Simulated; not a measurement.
# Se4Cm2, PBE: a self-consistent calculation at fixed positions

Program: an electronic-structure code (development build), plane waves with its own PAW datasets. The cell is strained, with displaced atoms. It was generated, and needn't be a real material.

## Input

Lengths are in Å, energies in eV and positions fractional. Keys for the starting density, mixing and convergence are left out.

```yaml
crystal:
  lattice:
    - [4.029044, 0.094692, -0.062377]
    - [0.094692, 3.968739, 0.032909]
    - [-0.127449, 0.06724, 8.264686]
  atoms:
    - { symbol: Se, position: [0.081305, 0.980203, 0.013329] }
    - { symbol: Se, position: [0.486214, 0.483484, 0.026299] }
    - { symbol: Se, position: [0.563962, 0.990258, 0.623399] }
    - { symbol: Se, position: [0.954992, 0.407405, 0.364189] }
    - { symbol: Cm, position: [0.514533, 0.052905, 0.272466] }
    - { symbol: Cm, position: [0.994771, 0.464719, 0.735838] }
kpoints:
  mp_grid: { grid: [5, 5, 2], shift: [0.0, 0.5, 0.0] }
magnetization:
  spin_polarized: false
scf:
  occupations: { method: fermi_dirac }
  lower_state_search: "off"
hamiltonian:
  pseudopotentials: { kind: paw }
  xc: pbe
basis:
  ecutwfc: 420
```

## Result

- Free energy: -54262.7878 eV per cell, -9043.7980 eV per atom (its zero depends on the PAW datasets)
- Energy extrapolated to zero smearing: -54262.2196 eV per cell
- Valence electrons: 100
- k-points at the start of the run: 26
- Spin: not polarised

Electrons near each atom are the smooth valence density's integral over a sphere (radii in Å: Se 1.40, Cm 1.40). The spheres may overlap, only waves up to 11 Å⁻¹ are summed, and the values aren't ionic charges.

| Atom | Electrons |
|---|---|
| Se 1 | 15.13 |
| Se 2 | 15.16 |
| Se 3 | 15.14 |
| Se 4 | 15.28 |
| Cm 5 | 15.81 |
| Cm 6 | 15.51 |

Long-wave Fourier components of the smooth valence density, as its integral over the cell times exp(-iG·r), in electrons:

| h k l | d, Å | Re | Im |
|---|---|---|---|
| 0 0 1 | 8.261 | 5.42 | -4.47 |
| 0 0 2 | 4.130 | -1.18 | -5.15 |
| 1 0 0 | 4.024 | -1.06 | 2.84 |
| 0 1 0 | 3.965 | 1.73 | -12.7 |
| 1 0 -1 | 3.663 | 0.32 | -20.0 |
| 0 1 1 | 3.599 | -9.28 | 0.28 |
| 1 0 1 | 3.574 | -1.26 | -5.70 |
| 0 1 -1 | 3.550 | 4.43 | 9.26 |
| 1 0 -2 | 2.929 | -2.62 | -25.3 |
| 1 1 0 | 2.894 | -14.1 | -5.04 |
| 0 1 2 | 2.886 | 9.11 | -7.73 |
| 1 0 2 | 2.838 | -2.79 | 10.2 |
| 0 1 -2 | 2.836 | -4.46 | 19.6 |
| 1 -1 0 | 2.759 | -17.6 | 0.88 |

This state isn't known to be the ground state.
